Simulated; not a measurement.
# Sb8Sr4Zn4, r2SCAN: a self-consistent calculation at fixed positions

Program: an electronic-structure code (development build), plane waves with its own PAW datasets. The cell is a slab in vacuum. It was generated, and needn't be a real material.

## Input

Lengths are in Å, energies in eV and positions fractional. Keys for the starting density, mixing and convergence are left out.

```yaml
crystal:
  lattice:
    - [23.462705, 0.0, 0.0]
    - [1.052389, -6.070813, 0.0]
    - [0.0, 0.0, 19.6489174]
  atoms:
    - { symbol: Sb, position: [0.311602, 0.002388, 0.51602181] }
    - { symbol: Sb, position: [0.164, 0.561902, 0.4958434] }
    - { symbol: Sb, position: [0.822796, 0.178383, 0.43259381] }
    - { symbol: Sb, position: [0.656233, 0.311876, 0.56740619] }
    - { symbol: Sb, position: [0.982414, 0.421298, 0.54963323] }
    - { symbol: Sb, position: [0.492388, 0.13813, 0.4739249] }
    - { symbol: Sb, position: [0.497927, 0.604742, 0.4625841] }
    - { symbol: Sb, position: [0.984994, 0.883192, 0.54069139] }
    - { symbol: Sr, position: [0.108247, 0.08403, 0.48815181] }
    - { symbol: Sr, position: [0.367102, 0.476144, 0.53088275] }
    - { symbol: Sr, position: [0.593864, 0.840221, 0.55338235] }
    - { symbol: Sr, position: [0.879658, 0.680183, 0.44640648] }
    - { symbol: Zn, position: [0.25229, 0.739106, 0.43399257] }
    - { symbol: Zn, position: [0.250001, 0.250377, 0.43267806] }
    - { symbol: Zn, position: [0.737332, 0.490213, 0.49663405] }
    - { symbol: Zn, position: [0.741577, 0.988169, 0.5054614] }
kpoints:
  mp_grid: { grid: [1, 3, 1], shift: [0.5, 0.0, 0.0] }
magnetization:
  spin_polarized: false
scf:
  occupations: { method: fermi_dirac }
  lower_state_search: "off"
hamiltonian:
  pseudopotentials: { kind: paw }
  xc: r2scan
efield:
  axis: 3
  dipole_correction: true
basis:
  ecutwfc: 500
```

## Result

- Free energy: -79512.9666 eV per cell, -4969.5604 eV per atom (its zero depends on the PAW datasets)
- Energy extrapolated to zero smearing: -79512.7092 eV per cell
- Valence electrons: 208
- k-points at the start of the run: 2
- Spin: not polarised

Electrons near each atom are the smooth valence density's integral over a sphere (radii in Å: Sb 1.40, Sr 1.40, Zn 1.40). The spheres may overlap, only waves up to 11 Å⁻¹ are summed, and the values aren't ionic charges.

| Atom | Electrons |
|---|---|
| Sb 1 | 13.12 |
| Sb 2 | 13.04 |
| Sb 3 | 13.05 |
| Sb 4 | 13.04 |
| Sb 5 | 12.99 |
| Sb 6 | 13.01 |
| Sb 7 | 12.96 |
| Sb 8 | 12.96 |
| Sr 9 | 7.94 |
| Sr 10 | 7.94 |
| Sr 11 | 7.96 |
| Sr 12 | 7.96 |
| Zn 13 | 10.95 |
| Zn 14 | 11.04 |
| Zn 15 | 10.95 |
| Zn 16 | 10.93 |

Long-wave Fourier components of the smooth valence density, as the integral over the cell of the density times exp(-iG·r), in electrons:

| h k l | d, Å | Re | Im |
|---|---|---|---|
| 1 0 0 | 23.118 | -1.52 | 0.17 |
| 0 0 1 | 19.649 | -197 | -4.86 |
| 1 0 1 | 14.972 | -6.27 | 1.60 |
| 1 0 -1 | 14.972 | 9.80 | -0.29 |
| 2 0 0 | 11.559 | -15.7 | 1.12 |
| 2 0 1 | 9.963 | 25.2 | 11.7 |
| 2 0 -1 | 9.963 | 3.47 | -13.2 |
| 0 0 2 | 9.825 | 167 | 8.45 |
| 1 0 2 | 9.042 | 11.7 | -5.22 |
| 1 0 -2 | 9.042 | -16.6 | -0.13 |
| 3 0 0 | 7.706 | 1.73 | 13.1 |
| 2 0 2 | 7.486 | -29.2 | -22.0 |
| 2 0 -2 | 7.486 | 7.90 | 21.6 |
| 3 0 1 | 7.174 | 2.06 | 18.6 |

This state isn't known to be the ground state.
